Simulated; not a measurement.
# Cl4F12, r2SCAN: a self-consistent calculation at fixed positions

Program: an electronic-structure code (development build), plane waves with its own PAW datasets. The cell is strained, with displaced atoms. It was generated, and needn't be a real material.

## Input

Lengths are in Å, energies in eV and positions fractional. Keys for the starting density, mixing and convergence are left out.

```yaml
crystal:
  lattice:
    - [8.977874, -0.090079, -0.153106]
    - [-0.062197, 6.182412, 0.034404]
    - [-0.078462, 0.025535, 4.606805]
  atoms:
    - { symbol: Cl, position: [0.160267, 0.247537, 0.385337] }
    - { symbol: Cl, position: [0.342848, 0.750593, 0.877868] }
    - { symbol: Cl, position: [0.659907, 0.255381, 0.128371] }
    - { symbol: Cl, position: [0.846128, 0.753758, 0.622334] }
    - { symbol: F, position: [0.042996, 0.250274, 0.110257] }
    - { symbol: F, position: [0.456496, 0.745656, 0.601189] }
    - { symbol: F, position: [0.537524, 0.251527, 0.394647] }
    - { symbol: F, position: [0.955334, 0.750709, 0.898317] }
    - { symbol: F, position: [0.150473, 0.525382, 0.3643] }
    - { symbol: F, position: [0.348076, 0.471749, 0.864646] }
    - { symbol: F, position: [0.647955, 0.960662, 0.138551] }
    - { symbol: F, position: [0.847603, 0.02762, 0.638167] }
    - { symbol: F, position: [0.846029, 0.472853, 0.638248] }
    - { symbol: F, position: [0.652122, 0.536945, 0.139148] }
    - { symbol: F, position: [0.345614, 0.028491, 0.860656] }
    - { symbol: F, position: [0.153302, 0.970938, 0.365611] }
kpoints:
  mp_grid: { grid: [2, 3, 4], shift: [0.5, 0.5, 0.0] }
magnetization:
  spin_polarized: false
scf:
  occupations: { method: fermi_dirac }
  lower_state_search: "off"
hamiltonian:
  pseudopotentials: { kind: paw }
  xc: r2scan
basis:
  ecutwfc: 500
```

## Result

- Free energy: -14026.7594 eV per cell, -876.6725 eV per atom (its zero depends on the PAW datasets)
- Energy extrapolated to zero smearing: -14026.7594 eV per cell
- Valence electrons: 112
- k-points at the start of the run: 12
- Spin: not polarised

Electrons near each atom are the smooth valence density's integral over a sphere (radii in Å: Cl 1.28, F 0.96). The spheres may overlap, only waves up to 11 Å⁻¹ are summed, and the values aren't ionic charges.

| Atom | Electrons |
|---|---|
| Cl 1 | 7.04 |
| Cl 2 | 6.90 |
| Cl 3 | 6.63 |
| Cl 4 | 7.20 |
| F 5 | 6.72 |
| F 6 | 6.67 |
| F 7 | 6.65 |
| F 8 | 6.76 |
| F 9 | 6.71 |
| F 10 | 6.70 |
| F 11 | 6.64 |
| F 12 | 6.72 |
| F 13 | 6.71 |
| F 14 | 6.67 |
| F 15 | 6.70 |
| F 16 | 6.71 |

Long-wave Fourier components of the smooth valence density, as its integral over the cell times exp(-iG·r), in electrons:

| h k l | d, Å | Re | Im |
|---|---|---|---|
| 1 0 0 | 8.973 | -0.12 | -0.34 |
| 0 1 0 | 6.181 | -0.23 | 0.79 |
| 1 -1 0 | 5.138 | 1.27 | 0.06 |
| 1 1 0 | 5.044 | -0.66 | -0.68 |
| 0 0 1 | 4.605 | -0.65 | -0.26 |
| 2 0 0 | 4.486 | -2.91 | 0.49 |
| 1 0 -1 | 4.154 | -7.16 | 0.01 |
| 1 0 1 | 4.041 | -6.81 | 0.67 |
| 0 1 1 | 3.712 | -18.7 | 0.98 |
| 0 1 -1 | 3.674 | 18.4 | 0.54 |
| 2 -1 0 | 3.666 | 17.7 | 0.06 |
| 2 1 0 | 3.597 | -17.7 | 0.08 |
| 1 -1 -1 | 3.478 | -0.16 | 0.36 |
| 1 1 -1 | 3.418 | 0.05 | -0.88 |

This state isn't known to be the ground state.
